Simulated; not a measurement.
# Y, a composed functional: a self-consistent calculation at fixed positions

Program: an electronic-structure code (development build), plane waves with its own PAW datasets. The cell is a known structure type with other elements put in, at an estimated volume. It was generated, and needn't be a real material.

## Input

Lengths are in Å, energies in eV and positions fractional. Keys for the starting density, mixing and convergence are left out.

```yaml
crystal:
  lattice:
    - [0.0, 2.607492, 2.607492]
    - [2.607492, 0.0, 2.607492]
    - [2.607492, 2.607492, 0.0]
  atoms:
    - { symbol: "Y", position: [0.0, 0.0, 0.0] }
kpoints:
  mp_grid: { grid: [6, 6, 6], shift: [0.0, 0.0, 0.0] }
magnetization:
  spin_polarized: false
scf:
  occupations: { method: gaussian, width: 0.0235 }
  lower_state_search: "off"
hamiltonian:
  pseudopotentials: { kind: paw }
  xc: { exchange: r2scan, correlation: pbesol }
basis:
  ecutwfc: 500
```

## Result

- Free energy: -3866.3895 eV per cell, -3866.3895 eV per atom (its zero depends on the PAW datasets)
- Energy extrapolated to zero smearing: -3866.3891 eV per cell
- Valence electrons: 11
- k-points at the start of the run: 16
- Spin: not polarised

Electrons near each atom are the smooth valence density's integral over a sphere (radii in Å: Y 1.40). The spheres may overlap, only waves up to 11 Å⁻¹ are summed, and the values aren't ionic charges.

| Atom | Electrons |
|---|---|
| Y 1 | 8.75 |

Long-wave Fourier components of the smooth valence density, as its integral over the cell times exp(-iG·r), in electrons:

| h k l | d, Å | Re | Im |
|---|---|---|---|
| 0 0 1 | 3.011 | 5.13 | 0.00 |
| 0 1 0 | 3.011 | 5.13 | 0.00 |
| 1 0 0 | 3.011 | 5.13 | 0.00 |
| 1 1 1 | 3.011 | 5.13 | 0.00 |
| 0 1 1 | 2.607 | 4.42 | 0.00 |
| 1 0 1 | 2.607 | 4.42 | 0.00 |
| 1 1 0 | 2.607 | 4.42 | 0.00 |
| 0 1 -1 | 1.844 | 2.45 | 0.00 |
| 1 0 -1 | 1.844 | 2.45 | 0.00 |
| 1 1 2 | 1.844 | 2.45 | 0.00 |
| 1 2 1 | 1.844 | 2.45 | 0.00 |
| 1 -1 0 | 1.844 | 2.45 | 0.00 |
| 2 1 1 | 1.844 | 2.45 | 0.00 |
| 0 1 2 | 1.572 | 1.49 | 0.00 |

This state isn't known to be the ground state.
